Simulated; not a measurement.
# C4Ag4S4N4, PBE: a self-consistent calculation at fixed positions

Program: an electronic-structure code (development build), plane waves with its own PAW datasets. The cell is strained, with displaced atoms. It was generated, and needn't be a real material.

## Input

Lengths are in Å, energies in eV and positions fractional. Keys for the starting density, mixing and convergence are left out.

```yaml
crystal:
  lattice:
    - [4.478054, 4.100912, 0.015003]
    - [4.405954, -4.021747, -0.048015]
    - [0.540404, -0.05996, -8.164508]
  atoms:
    - { symbol: C, position: [0.564358, 0.184049, 0.912183] }
    - { symbol: C, position: [0.304719, 0.940624, 0.585842] }
    - { symbol: C, position: [0.446866, 0.809822, 0.080788] }
    - { symbol: C, position: [0.693371, 0.067528, 0.412197] }
    - { symbol: Ag, position: [0.755733, 0.538363, 0.592155] }
    - { symbol: Ag, position: [0.961165, 0.753164, 0.899334] }
    - { symbol: Ag, position: [0.249749, 0.462647, 0.402242] }
    - { symbol: Ag, position: [0.031365, 0.246839, 0.101401] }
    - { symbol: S, position: [0.725412, 0.298197, 0.302252] }
    - { symbol: S, position: [0.200574, 0.77172, 0.205923] }
    - { symbol: S, position: [0.280298, 0.703401, 0.704898] }
    - { symbol: S, position: [0.795073, 0.230048, 0.793976] }
    - { symbol: "N", position: [0.377607, 0.240661, 0.948954] }
    - { symbol: "N", position: [0.266497, 0.13469, 0.552171] }
    - { symbol: "N", position: [0.635464, 0.768274, 0.047548] }
    - { symbol: "N", position: [0.732806, 0.864026, 0.455888] }
kpoints:
  mp_grid: { grid: [3, 3, 3], shift: [0.5, 0.0, 0.5] }
magnetization:
  spin_polarized: false
scf:
  occupations: { method: fermi_dirac }
hamiltonian:
  pseudopotentials: { kind: paw }
  xc: pbe
basis:
  ecutwfc: 420
```

## Result

- Free energy: -36503.5163 eV per cell, -2281.4698 eV per atom (its zero depends on the PAW datasets)
- Energy extrapolated to zero smearing: -36503.5162 eV per cell
- Valence electrons: 136
- k-points at the start of the run: 14
- Spin: not polarised

Electrons near each atom are the smooth valence density's integral over a sphere (radii in Å: C 1.06, Ag 1.40, S 1.32, N 1.02). The spheres may overlap, only waves up to 11 Å⁻¹ are summed, and the values aren't ionic charges.

| Atom | Electrons |
|---|---|
| C 1 | 4.71 |
| C 2 | 4.76 |
| C 3 | 4.63 |
| C 4 | 4.60 |
| Ag 5 | 18.00 |
| Ag 6 | 17.92 |
| Ag 7 | 17.97 |
| Ag 8 | 17.89 |
| S 9 | 5.73 |
| S 10 | 5.43 |
| S 11 | 5.60 |
| S 12 | 5.59 |
| N 13 | 5.23 |
| N 14 | 5.27 |
| N 15 | 5.27 |
| N 16 | 5.12 |

Long-wave Fourier components of the smooth valence density, as its integral over the cell times exp(-iG·r), in electrons:

| h k l | d, Å | Re | Im |
|---|---|---|---|
| 0 0 1 | 8.162 | -1.05 | -0.05 |
| 1 0 0 | 6.044 | 18.9 | 1.29 |
| 0 1 0 | 5.932 | -18.1 | 0.00 |
| 1 0 1 | 4.943 | 2.17 | 0.17 |
| 0 1 1 | 4.937 | 3.03 | 0.83 |
| 1 0 -1 | 4.776 | 33.2 | 0.79 |
| 0 1 -1 | 4.670 | 35.9 | -0.42 |
| 1 1 0 | 4.431 | -11.1 | 0.32 |
| 0 0 2 | 4.081 | 25.8 | 0.59 |
| 1 -1 0 | 4.061 | 3.21 | 0.04 |
| 1 1 1 | 4.013 | 0.30 | -0.10 |
| 1 1 -1 | 3.784 | 2.05 | 1.17 |
| 1 -1 -1 | 3.659 | -33.5 | 0.59 |
| 1 -1 1 | 3.613 | 34.0 | 0.73 |

This state isn't known to be the ground state.
